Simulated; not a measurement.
# Sb4As2S4, a composed functional: a self-consistent calculation at fixed positions

Program: an electronic-structure code (development build), plane waves with its own PAW datasets. The cell matches entry 9001702 of the Crystallography Open Database, at 1.006 times its volume per atom.

## Input

Lengths are in Å, energies in eV and positions fractional. Keys for the starting density, mixing and convergence are left out.

```yaml
crystal:
  lattice:
    - [0.0, 3.967088, 0.0]
    - [5.385981, -1.983544, 0.0]
    - [-0.047256, 1.983544, -11.319719]
  atoms:
    - { symbol: Sb, position: [0.9548, 0.7341, 0.8245] }
    - { symbol: Sb, position: [0.0452, 0.2659, 0.1755] }
    - { symbol: Sb, position: [0.8119, 0.2259, 0.6021] }
    - { symbol: Sb, position: [0.1881, 0.7741, 0.3979] }
    - { symbol: As, position: [0.3942, 0.7728, 0.9844] }
    - { symbol: As, position: [0.6058, 0.2272, 0.0156] }
    - { symbol: S, position: [0.2114, 0.1852, 0.7624] }
    - { symbol: S, position: [0.7886, 0.8148, 0.2376] }
    - { symbol: S, position: [0.5937, 0.779, 0.5916] }
    - { symbol: S, position: [0.4063, 0.221, 0.4084] }
kpoints:
  mp_grid: { grid: [3, 2, 1], shift: [0, 0, 0] }
magnetization:
  spin_polarized: false
scf:
  occupations: { method: fermi_dirac }
hamiltonian:
  pseudopotentials: { kind: paw }
  xc: { exchange: pbesol, correlation: pbesol, exx: { coeff: 0.323 } }
total_charge: -2
basis:
  ecutwfc: 420
```

## Result

The hybrid ran on the mesh above. Its free energy and density were then corrected to a 5×4×2 mesh, by adding the change that a PBEsol run showed between the two meshes.

- Free energy: -38972.8256 eV per cell, -3897.2826 eV per atom (its zero depends on the PAW datasets)
- Valence electrons: 116
- k-points at the start of the run: 4
- Spin: not polarised

Electrons near each atom are the smooth valence density's integral over a sphere (radii in Å: Sb 1.40, As 1.40, S 1.32). The spheres may overlap, only waves up to 11 Å⁻¹ are summed, and the values aren't ionic charges.

| Atom | Electrons |
|---|---|
| Sb 1 | 13.10 |
| Sb 2 | 13.10 |
| Sb 3 | 13.04 |
| Sb 4 | 13.04 |
| As 5 | 14.08 |
| As 6 | 14.08 |
| S 7 | 5.35 |
| S 8 | 5.35 |
| S 9 | 5.37 |
| S 10 | 5.37 |

Long-wave Fourier components of the smooth valence density, as its integral over the cell times exp(-iG·r), in electrons:

| h k l | d, Å | Re | Im |
|---|---|---|---|
| 0 0 1 | 11.320 | 10.2 | 0.00 |
| 0 0 2 | 5.660 | 12.5 | 0.00 |
| 0 1 0 | 5.386 | 10.2 | 0.00 |
| 0 1 -1 | 4.871 | 4.80 | 0.00 |
| 0 1 1 | 4.856 | -7.64 | 0.00 |
| 0 1 -2 | 3.910 | 36.8 | 0.00 |
| 0 1 2 | 3.894 | -30.5 | 0.00 |
| 0 0 3 | 3.773 | 7.96 | 0.00 |
| 1 0 0 | 3.674 | 5.56 | 0.00 |
| 1 -1 1 | 3.674 | 5.53 | 0.00 |
| 1 0 1 | 3.672 | -20.6 | 0.00 |
| 1 -1 0 | 3.672 | -20.6 | 0.00 |
| 1 0 -1 | 3.341 | 0.07 | 0.00 |
| 1 -1 2 | 3.341 | 0.04 | 0.00 |

This state isn't known to be the ground state.
